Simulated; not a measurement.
# Ga2Na2As4K4, a composed functional: a self-consistent calculation at fixed positions

Program: an electronic-structure code (development build), plane waves with its own PAW datasets. The cell is a slab in vacuum. It was generated, and needn't be a real material.

## Input

Lengths are in Å, energies in eV and positions fractional. Keys for the starting density, mixing and convergence are left out.

```yaml
crystal:
  lattice:
    - [6.758322, 0.0, 0.0]
    - [3.631517, 7.911217, 0.0]
    - [0.0, 0.0, 21.83281801]
  atoms:
    - { symbol: Ga, position: [0.573554, 0.862927, 0.43206613] }
    - { symbol: Ga, position: [0.633192, 0.742084, 0.56981252] }
    - { symbol: Na, position: [0.124757, 0.734058, 0.57173682] }
    - { symbol: Na, position: [0.052305, 0.885319, 0.42313362] }
    - { symbol: As, position: [0.640906, 0.145261, 0.38932217] }
    - { symbol: As, position: [0.567044, 0.507021, 0.61067783] }
    - { symbol: As, position: [0.88596, 0.650699, 0.48193385] }
    - { symbol: As, position: [0.279454, 0.988268, 0.51846842] }
    - { symbol: K, position: [0.462141, 0.509319, 0.45014512] }
    - { symbol: K, position: [0.671704, 0.153161, 0.55580608] }
    - { symbol: K, position: [0.075306, 0.309657, 0.4025412] }
    - { symbol: K, position: [0.06776, 0.353483, 0.58363566] }
kpoints:
  mp_grid: { grid: [3, 3, 1], shift: [0.5, 0.0, 0.0] }
magnetization:
  spin_polarized: false
scf:
  occupations: { method: cold, width: 0.0275 }
  lower_state_search: "off"
hamiltonian:
  pseudopotentials: { kind: paw }
  xc: { exchange: { pbe: 0.18, rpbe: 0.82 }, correlation: pbesol }
efield:
  axis: 3
  dipole_correction: true
  amplitude: 0.165
basis:
  ecutwfc: 420
```

## Result

- Free energy: -36216.5548 eV per cell, -3018.0462 eV per atom (its zero depends on the PAW datasets)
- Energy extrapolated to zero smearing: -36216.5563 eV per cell
- Valence electrons: 140
- k-points at the start of the run: 5
- Spin: not polarised

Electrons near each atom are the smooth valence density's integral over a sphere (radii in Å: Ga 1.40, Na 1.40, As 1.40, K 1.40). The spheres may overlap, only waves up to 11 Å⁻¹ are summed, and the values aren't ionic charges.

| Atom | Electrons |
|---|---|
| Ga 1 | 11.87 |
| Ga 2 | 11.96 |
| Na 3 | 8.29 |
| Na 4 | 8.29 |
| As 5 | 13.82 |
| As 6 | 13.97 |
| As 7 | 14.16 |
| As 8 | 13.97 |
| K 9 | 7.85 |
| K 10 | 7.84 |
| K 11 | 7.82 |
| K 12 | 7.87 |

Long-wave Fourier components of the smooth valence density, as its integral over the cell times exp(-iG·r), in electrons:

| h k l | d, Å | Re | Im |
|---|---|---|---|
| 0 0 1 | 21.833 | -123 | -0.49 |
| 0 0 2 | 10.916 | 80.4 | 0.27 |
| 0 1 0 | 7.911 | 2.05 | 17.3 |
| 0 1 1 | 7.438 | -10.9 | -34.6 |
| 0 1 -1 | 7.438 | 4.34 | -2.92 |
| 0 0 3 | 7.278 | -28.5 | 0.80 |
| 0 1 2 | 6.406 | 16.7 | 44.8 |
| 0 1 -2 | 6.406 | -4.41 | -1.49 |
| 1 1 0 | 6.285 | -7.28 | -7.18 |
| 1 0 0 | 6.142 | -15.8 | 15.7 |
| 1 1 1 | 6.040 | 20.9 | 13.4 |
| 1 1 -1 | 6.040 | -2.95 | 1.85 |
| 1 0 1 | 5.913 | 14.4 | -15.4 |
| 1 0 -1 | 5.913 | 9.63 | -8.79 |

This state isn't known to be the ground state.
